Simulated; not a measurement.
# InAg2Ce, r2SCAN: a self-consistent calculation at fixed positions

Program: an electronic-structure code (development build), plane waves with its own PAW datasets. The cell is a known structure type with other elements put in, then strained and with its atoms displaced. It was generated, and needn't be a real material.

## Input

Lengths are in Å, energies in eV and positions fractional. Keys for the starting density, mixing and convergence are left out.

```yaml
crystal:
  lattice:
    - [0.001667, 3.476701, 3.475428]
    - [3.475936, -0.005544, 3.482639]
    - [3.470756, 3.478732, -0.000363]
  atoms:
    - { symbol: In, position: [0.00341, 0.969779, 0.007232] }
    - { symbol: Ag, position: [0.256777, 0.243082, 0.250732] }
    - { symbol: Ag, position: [0.754912, 0.773768, 0.720078] }
    - { symbol: Ce, position: [0.501435, 0.506124, 0.495333] }
kpoints:
  mp_grid: { grid: [5, 5, 5], shift: [0.0, 0.0, 0.0] }
magnetization:
  spin_polarized: false
scf:
  occupations: { method: fermi_dirac }
  lower_state_search: standard
hamiltonian:
  pseudopotentials: { kind: paw }
  xc: r2scan
basis:
  ecutwfc: 500
```

## Result

- Free energy: -27410.4702 eV per cell, -6852.6175 eV per atom (its zero depends on the PAW datasets)
- Energy extrapolated to zero smearing: -27410.3792 eV per cell
- Valence electrons: 63
- k-points at the start of the run: 63
- Spin: not polarised

Electrons near each atom are the smooth valence density's integral over a sphere (radii in Å: In 1.40, Ag 1.40, Ce 1.40). The spheres may overlap, only waves up to 11 Å⁻¹ are summed, and the values aren't ionic charges.

| Atom | Electrons |
|---|---|
| In 1 | 11.54 |
| Ag 2 | 18.21 |
| Ag 3 | 18.22 |
| Ce 4 | 9.37 |

Long-wave Fourier components of the smooth valence density, as its integral over the cell times exp(-iG·r), in electrons:

| h k l | d, Å | Re | Im |
|---|---|---|---|
| 0 1 0 | 4.022 | 5.37 | 1.88 |
| 0 0 1 | 4.014 | -0.21 | -0.89 |
| 1 1 1 | 4.014 | 2.76 | 1.28 |
| 1 0 0 | 4.011 | 2.48 | -0.14 |
| 1 0 1 | 3.481 | -13.5 | -1.98 |
| 1 1 0 | 3.479 | -13.6 | 3.65 |
| 0 1 1 | 3.473 | -13.7 | 0.09 |
| 0 1 -1 | 2.463 | 29.6 | -1.79 |
| 1 2 1 | 2.460 | 30.0 | 0.65 |
| 1 -1 0 | 2.459 | 30.1 | -0.86 |
| 2 1 1 | 2.458 | 30.3 | -0.20 |
| 1 1 2 | 2.457 | 30.1 | 2.49 |
| 1 0 -1 | 2.455 | 30.1 | -2.68 |
| 1 -1 1 | 2.100 | -0.43 | -1.78 |

This state isn't known to be the ground state.
